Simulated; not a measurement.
# Yb2Cr2O8, PBE: a self-consistent calculation at fixed positions

Program: an electronic-structure code (development build), plane waves with its own PAW datasets. The cell is a slab in vacuum. It was generated, and needn't be a real material.

## Input

Lengths are in Å, energies in eV and positions fractional. Keys for the starting density, mixing and convergence are left out.

```yaml
crystal:
  lattice:
    - [5.806722, 0.0, 0.0]
    - [-2.655232, 5.367995, 0.0]
    - [0.0, 0.0, 12.29894]
  atoms:
    - { symbol: Yb, position: [0.542102, 0.521935, 0.366228] }
    - { symbol: Yb, position: [0.559882, 0.026657, 0.167587] }
    - { symbol: Cr, position: [0.045517, 0.070359, 0.360127] }
    - { symbol: Cr, position: [0.058737, 0.534706, 0.177987] }
    - { symbol: O, position: [0.495601, 0.283771, 0.045287] }
    - { symbol: O, position: [0.995259, 0.284369, 0.093469] }
    - { symbol: O, position: [0.785705, 0.973693, 0.294595] }
    - { symbol: O, position: [0.804034, 0.455093, 0.244101] }
    - { symbol: O, position: [0.146513, 0.818084, 0.097143] }
    - { symbol: O, position: [0.31122, 0.094662, 0.295163] }
    - { symbol: O, position: [0.330276, 0.596917, 0.239691] }
    - { symbol: O, position: [0.626279, 0.784454, 0.040784] }
kpoints:
  mp_grid: { grid: [4, 4, 1], shift: [0.5, 0.5, 0.0] }
magnetization:
  spin_polarized: false
scf:
  occupations: { method: fermi_dirac }
  lower_state_search: "off"
hamiltonian:
  pseudopotentials: { kind: paw }
  xc: pbe
basis:
  ecutwfc: 420
```

## Result

- Free energy: -38877.7270 eV per cell, -3239.8106 eV per atom (its zero depends on the PAW datasets)
- Energy extrapolated to zero smearing: -38877.3419 eV per cell
- Valence electrons: 124
- k-points at the start of the run: 8
- Spin: not polarised

Electrons near each atom are the smooth valence density's integral over a sphere (radii in Å: Yb 1.40, Cr 1.40, O 0.95). The spheres may overlap, only waves up to 11 Å⁻¹ are summed, and the values aren't ionic charges.

| Atom | Electrons |
|---|---|
| Yb 1 | 22.07 |
| Yb 2 | 22.14 |
| Cr 3 | 15.03 |
| Cr 4 | 16.41 |
| O 5 | 5.22 |
| O 6 | 5.52 |
| O 7 | 5.84 |
| O 8 | 5.85 |
| O 9 | 5.47 |
| O 10 | 5.69 |
| O 11 | 5.80 |
| O 12 | 5.23 |

Long-wave Fourier components of the smooth valence density, as its integral over the cell times exp(-iG·r), in electrons:

| h k l | d, Å | Re | Im |
|---|---|---|---|
| 0 0 1 | 12.299 | 12.2 | -93.0 |
| 0 0 2 | 6.149 | -30.2 | -5.82 |
| 0 1 0 | 5.368 | 0.48 | -4.07 |
| 1 0 0 | 5.205 | -18.5 | 5.31 |
| 1 -1 0 | 5.008 | 0.32 | 5.63 |
| 0 1 1 | 4.920 | 5.94 | 0.45 |
| 0 1 -1 | 4.920 | 12.3 | 1.96 |
| 1 0 1 | 4.793 | 2.75 | 12.1 |
| 1 0 -1 | 4.793 | -3.55 | -11.1 |
| 1 -1 1 | 4.638 | -29.7 | 8.57 |
| 1 -1 -1 | 4.638 | -40.0 | -1.82 |
| 0 0 3 | 4.100 | 6.65 | -13.9 |
| 0 1 2 | 4.044 | 0.84 | -11.0 |
| 0 1 -2 | 4.044 | -3.16 | 12.7 |

This state isn't known to be the ground state.
